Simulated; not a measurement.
# Ge8FeAg7Ba4, a composed functional +U: a self-consistent calculation at fixed positions

Program: an electronic-structure code (development build), plane waves with its own PAW datasets. The cell is a crystal's, with a point defect. It was generated, and needn't be a real material.

## Input

Lengths are in Å, energies in eV and positions fractional. Keys for the starting density, mixing and convergence are left out.

```yaml
crystal:
  lattice:
    - [2.262609, 6.72569, 5.302506]
    - [6.736454, -2.283336, 5.377778]
    - [2.197045, 2.27624, -5.318558]
  atoms:
    - { symbol: Ge, position: [0.191092, 0.103059, 0.596391] }
    - { symbol: Ge, position: [0.17162, 0.599627, 0.061252] }
    - { symbol: Ge, position: [0.670884, 0.362095, 0.292825] }
    - { symbol: Ge, position: [0.685889, 0.851788, 0.754938] }
    - { symbol: Ge, position: [0.3089, 0.159075, 0.232033] }
    - { symbol: Ge, position: [0.300412, 0.673689, 0.726084] }
    - { symbol: Ge, position: [0.816996, 0.384238, 0.939231] }
    - { symbol: Ge, position: [0.78047, 0.941669, 0.479532] }
    - { symbol: Fe, position: [0.354852, 0.438702, 0.311673] }
    - { symbol: Ag, position: [0.340964, 0.951563, 0.834623] }
    - { symbol: Ag, position: [0.873567, 0.228495, 0.591632] }
    - { symbol: Ag, position: [0.879651, 0.684211, 0.044517] }
    - { symbol: Ag, position: [0.149888, 0.318346, 0.988185] }
    - { symbol: Ag, position: [0.116348, 0.820491, 0.461134] }
    - { symbol: Ag, position: [0.609726, 0.056019, 0.219571] }
    - { symbol: Ag, position: [0.621079, 0.561384, 0.709492] }
    - { symbol: Ba, position: [0.965662, 0.999004, 0.962134] }
    - { symbol: Ba, position: [0.994796, 0.487639, 0.530153] }
    - { symbol: Ba, position: [0.483311, 0.236296, 0.737087] }
    - { symbol: Ba, position: [0.510907, 0.738618, 0.233486] }
kpoints:
  mp_grid: { grid: [2, 3, 3], shift: [0.0, 0.0, 0.0] }
magnetization:
  spin_polarized: false
scf:
  occupations: { method: tetrahedron }
  lower_state_search: "off"
hamiltonian:
  pseudopotentials: { kind: paw }
  xc: { exchange: { slater: 0.23, rpbe: 0.77 }, correlation: lyp }
  hubbard:
    projectors: all-electron-ortho-atomic
    sites: [{ species: Fe, l: d, u_eff: 5.12 }]
basis:
  ecutwfc: 420
```

## Result

- Free energy: -115091.8324 eV per cell, -5754.5916 eV per atom (its zero depends on the PAW datasets)
- Valence electrons: 301
- k-points at the start of the run: 10
- Spin: not polarised

Electrons near each atom are the smooth valence density's integral over a sphere (radii in Å: Ge 1.40, Fe 1.40, Ag 1.40, Ba 1.40). The spheres may overlap, only waves up to 11 Å⁻¹ are summed, and the values aren't ionic charges.

| Atom | Electrons |
|---|---|
| Ge 1 | 13.22 |
| Ge 2 | 13.13 |
| Ge 3 | 12.94 |
| Ge 4 | 13.01 |
| Ge 5 | 13.20 |
| Ge 6 | 13.04 |
| Ge 7 | 13.36 |
| Ge 8 | 13.21 |
| Fe 9 | 15.53 |
| Ag 10 | 18.38 |
| Ag 11 | 18.49 |
| Ag 12 | 18.19 |
| Ag 13 | 18.41 |
| Ag 14 | 18.24 |
| Ag 15 | 18.31 |
| Ag 16 | 18.26 |
| Ba 17 | 7.48 |
| Ba 18 | 7.43 |
| Ba 19 | 7.48 |
| Ba 20 | 7.41 |

Eigenvalues of the Hubbard occupation matrices (for one spin):

- Fe 9 3d: 0.08 0.67 0.89 0.92 0.94

Long-wave Fourier components of the smooth valence density, as its integral over the cell times exp(-iG·r), in electrons:

| h k l | d, Å | Re | Im |
|---|---|---|---|
| 1 0 0 | 8.264 | 2.03 | -2.99 |
| 0 1 0 | 7.893 | 1.40 | -4.95 |
| 1 1 0 | 6.989 | -6.94 | -2.20 |
| 0 0 1 | 5.808 | 1.72 | 11.5 |
| 0 1 -1 | 5.601 | -3.45 | -1.87 |
| 1 1 -1 | 5.321 | -105 | -14.9 |
| 1 -1 0 | 4.943 | -5.51 | -3.87 |
| 1 0 -1 | 4.806 | 8.30 | -15.9 |
| 1 0 1 | 4.700 | -0.23 | -0.01 |
| 2 1 0 | 4.296 | 3.97 | 5.59 |
| 1 -1 1 | 4.162 | -19.7 | -1.58 |
| 1 2 0 | 4.138 | -47.6 | 10.8 |
| 2 0 0 | 4.132 | -51.4 | -7.20 |
| 1 2 -1 | 4.102 | 3.32 | -7.37 |

This state isn't known to be the ground state.
